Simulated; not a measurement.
# Cu2Bi4S8Ba2, a composed functional: a self-consistent calculation at fixed positions

Program: an electronic-structure code (development build), plane waves with its own PAW datasets. The cell is a known structure type with other elements put in, then strained and with its atoms displaced. It was generated, and needn't be a real material.

## Input

Lengths are in Å, energies in eV and positions fractional. Keys for the starting density, mixing and convergence are left out.

```yaml
crystal:
  lattice:
    - [4.160348, 0.086054, -0.147429]
    - [1.933057, -6.437557, -0.116116]
    - [0.521984, -0.087815, -14.676317]
  atoms:
    - { symbol: Cu, position: [0.187855, 0.706008, 0.520912] }
    - { symbol: Cu, position: [0.869754, 0.312649, 0.013351] }
    - { symbol: Bi, position: [0.373886, 0.235465, 0.816323] }
    - { symbol: Bi, position: [0.611498, 0.766426, 0.321586] }
    - { symbol: S, position: [0.219549, 0.472083, 0.372964] }
    - { symbol: S, position: [0.804596, 0.479561, 0.861494] }
    - { symbol: S, position: [0.257262, 0.461432, 0.640107] }
    - { symbol: S, position: [0.78042, 0.530761, 0.130167] }
    - { symbol: Bi, position: [0.670061, 0.654108, 0.717712] }
    - { symbol: Bi, position: [0.366169, 0.317112, 0.201206] }
    - { symbol: S, position: [0.008695, 0.958738, 0.772467] }
    - { symbol: S, position: [0.001966, 0.028689, 0.268577] }
    - { symbol: Ba, position: [0.146942, 0.747638, 0.984964] }
    - { symbol: Ba, position: [0.851374, 0.231246, 0.497896] }
    - { symbol: S, position: [0.380706, 0.138157, 0.995119] }
    - { symbol: S, position: [0.546277, 0.869786, 0.493242] }
kpoints:
  mp_grid: { grid: [5, 3, 2], shift: [0.5, 0.0, 0.5] }
magnetization:
  spin_polarized: false
scf:
  occupations: { method: fermi_dirac }
  lower_state_search: "off"
hamiltonian:
  pseudopotentials: { kind: paw }
  xc: { exchange: slater, correlation: lyp }
basis:
  ecutwfc: 420
```

## Result

- Free energy: -79198.0677 eV per cell, -4949.8792 eV per atom (its zero depends on the PAW datasets)
- Energy extrapolated to zero smearing: -79197.9958 eV per cell
- Valence electrons: 166
- k-points at the start of the run: 15
- Spin: not polarised

Electrons near each atom are the smooth valence density's integral over a sphere (radii in Å: Cu 1.40, Bi 1.40, S 1.32, Ba 1.40). The spheres may overlap, only waves up to 11 Å⁻¹ are summed, and the values aren't ionic charges.

| Atom | Electrons |
|---|---|
| Cu 1 | 18.70 |
| Cu 2 | 18.81 |
| Bi 3 | 12.79 |
| Bi 4 | 12.69 |
| S 5 | 5.24 |
| S 6 | 5.49 |
| S 7 | 5.33 |
| S 8 | 5.34 |
| Bi 9 | 12.84 |
| Bi 10 | 12.71 |
| S 11 | 5.17 |
| S 12 | 5.17 |
| Ba 13 | 7.33 |
| Ba 14 | 7.33 |
| S 15 | 5.37 |
| S 16 | 5.43 |

Long-wave Fourier components of the smooth valence density, as its integral over the cell times exp(-iG·r), in electrons:

| h k l | d, Å | Re | Im |
|---|---|---|---|
| 0 0 1 | 14.647 | 1.17 | 2.66 |
| 0 0 2 | 7.324 | 9.15 | 4.78 |
| 0 1 0 | 6.476 | -23.9 | -1.98 |
| 0 1 1 | 5.955 | -6.39 | -42.5 |
| 0 1 -1 | 5.891 | 0.01 | -37.0 |
| 0 1 2 | 4.887 | -3.76 | 12.1 |
| 0 0 3 | 4.883 | -2.11 | -1.27 |
| 0 1 -2 | 4.816 | -1.54 | -11.2 |
| 1 0 0 | 4.003 | 0.84 | -4.54 |
| 0 1 3 | 3.927 | -4.32 | 7.60 |
| 1 0 1 | 3.926 | 6.75 | 16.8 |
| 1 1 0 | 3.902 | 0.50 | -5.83 |
| 0 1 -3 | 3.871 | -1.01 | 1.05 |
| 1 1 1 | 3.839 | -6.23 | -14.6 |

This state isn't known to be the ground state.
